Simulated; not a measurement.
# MnCo, PBE with spin-orbit coupling: a self-consistent calculation at fixed positions

Program: an electronic-structure code (development build), plane waves with its own PAW datasets. The cell is a known structure type with other elements put in, at an estimated volume, with no exact symmetry. It was generated, and needn't be a real material.

## Input

Lengths are in Å, energies in eV and positions fractional. Keys for the starting density, mixing and convergence are left out.

```yaml
crystal:
  lattice:
    - [2.9162244, 0.07716588, 0.03925265]
    - [0.01660749, 2.86819314, -0.01854448]
    - [-0.00088454, 0.04295161, 2.86128862]
  atoms:
    - { symbol: Mn, position: [0.999324503, 0.009181987, 0.004897556], spin: 3.28, spin_axis: [-0.1362, -0.71306, -0.68775] }
    - { symbol: Co, position: [0.464943052, 0.529372804, 0.49945084], spin: 2.19, spin_axis: [-0.08364, 0.36285, 0.92809] }
kpoints:
  mp_grid: { grid: [6, 6, 6], shift: [0.5, 0.5, 0.0] }
magnetization:
  noncollinear: true
  spin_orbit: true
scf:
  occupations: { method: fermi_dirac }
hamiltonian:
  pseudopotentials: { kind: paw_fr }
  xc: pbe
basis:
  ecutwfc: 420
```

## Result

The moments were held by a constraint that the input above leaves out: spin_locking {"lock_directions": true}.

- Free energy: -9025.0221 eV per cell, -4512.5110 eV per atom (its zero depends on the PAW datasets)
- Energy extrapolated to zero smearing: -9024.9669 eV per cell
- Valence electrons: 32
- k-points at the start of the run: 216
- Spin: spinor wavefunctions
- Total spin moment of the cell: about (-0.5, -2.4, -2.3) μB

Electrons near each atom are the smooth valence density's integral over a sphere (radii in Å: Mn 1.40, Co 1.39). The spheres may overlap, only waves up to 11 Å⁻¹ are summed, and the values aren't ionic charges. The spin moments are the program's own, under a smooth weight round each atom that overlaps its neighbours', so an atom can show some of a neighbour's spin and they needn't add up to the total.

| Atom | Electrons | Spin moment (x, y, z), μB |
|---|---|---|
| Mn 1 | 14.68 | -0.42, -2.18, -2.10 |
| Co 2 | 16.89 | -0.01, -0.08, -0.07 |

Long-wave Fourier components of the smooth valence density, as its integral over the cell times exp(-iG·r), in electrons:

| h k l | d, Å | Re | Im |
|---|---|---|---|
| 1 0 0 | 2.916 | -1.93 | -2.69 |
| 0 1 0 | 2.867 | -2.04 | 1.69 |
| 0 0 1 | 2.861 | -2.23 | -0.35 |
| 1 1 0 | 2.078 | 17.6 | -0.06 |
| 1 0 1 | 2.056 | 17.2 | 1.96 |
| 0 1 1 | 2.033 | 17.1 | -2.41 |
| 1 0 -1 | 2.029 | 17.0 | 2.34 |
| 0 1 -1 | 2.017 | 16.9 | -2.00 |
| 1 -1 0 | 2.012 | 16.3 | 4.24 |
| 1 1 1 | 1.694 | -1.94 | -0.84 |
| 1 1 -1 | 1.669 | -1.91 | -0.39 |
| 1 -1 1 | 1.649 | -1.26 | -2.93 |
| 1 -1 -1 | 1.643 | -1.30 | -2.51 |
| 2 0 0 | 1.458 | 11.2 | 2.96 |
